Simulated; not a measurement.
# AuZn, a composed functional: a self-consistent calculation at fixed positions

Program: an electronic-structure code (development build), plane waves with its own PAW datasets. The cell matches entry 1510322 of the Crystallography Open Database, at 1.030 times its volume per atom.

## Input

Lengths are in Å, energies in eV and positions fractional. Keys for the starting density, mixing and convergence are left out.

```yaml
crystal:
  lattice:
    - [3.177967, 0.0, 0.0]
    - [0.0, 3.177967, 0.0]
    - [0.0, 0.0, 3.177967]
  atoms:
    - { symbol: Au, position: [0.0, 0.0, 0.0] }
    - { symbol: Zn, position: [0.5, 0.5, 0.5] }
kpoints:
  mp_grid: { grid: [4, 4, 4], shift: [0, 0, 0] }
magnetization:
  spin_polarized: false
scf:
  occupations: { method: fermi_dirac, width: 0.028 }
hamiltonian:
  pseudopotentials: { kind: paw }
  xc:
    exchange: pbe
    correlation: pbe
    exx: { coeff: 0.115, omega: 0.293 }
basis:
  ecutwfc: 420
```

## Result

The hybrid ran on the mesh above. Its free energy and density were then corrected to a 6×6×6 mesh, by adding the change that a PBE run showed between the two meshes.

- Free energy: -16470.0465 eV per cell, -8235.0233 eV per atom (its zero depends on the PAW datasets)
- Valence electrons: 31
- k-points at the start of the run: 10
- Spin: not polarised

Electrons near each atom are the smooth valence density's integral over a sphere (radii in Å: Au 1.40, Zn 1.40). The spheres may overlap, only waves up to 11 Å⁻¹ are summed, and the values aren't ionic charges.

| Atom | Electrons |
|---|---|
| Au 1 | 17.89 |
| Zn 2 | 11.30 |

Long-wave Fourier components of the smooth valence density, as its integral over the cell times exp(-iG·r), in electrons:

| h k l | d, Å | Re | Im |
|---|---|---|---|
| 0 0 1 | 3.178 | 3.62 | 0.00 |
| 0 1 0 | 3.178 | 3.62 | 0.00 |
| 1 0 0 | 3.178 | 3.62 | 0.00 |
| 0 1 1 | 2.247 | 15.4 | 0.00 |
| 0 1 -1 | 2.247 | 15.4 | 0.00 |
| 1 0 1 | 2.247 | 15.4 | 0.00 |
| 1 0 -1 | 2.247 | 15.4 | 0.00 |
| 1 1 0 | 2.247 | 15.4 | 0.00 |
| 1 -1 0 | 2.247 | 15.4 | 0.00 |
| 1 1 1 | 1.835 | 0.06 | 0.00 |
| 1 1 -1 | 1.835 | 0.06 | 0.00 |
| 1 -1 1 | 1.835 | 0.06 | 0.00 |
| 1 -1 -1 | 1.835 | 0.06 | 0.00 |
| 0 0 2 | 1.589 | 9.62 | 0.00 |

This state isn't known to be the ground state.
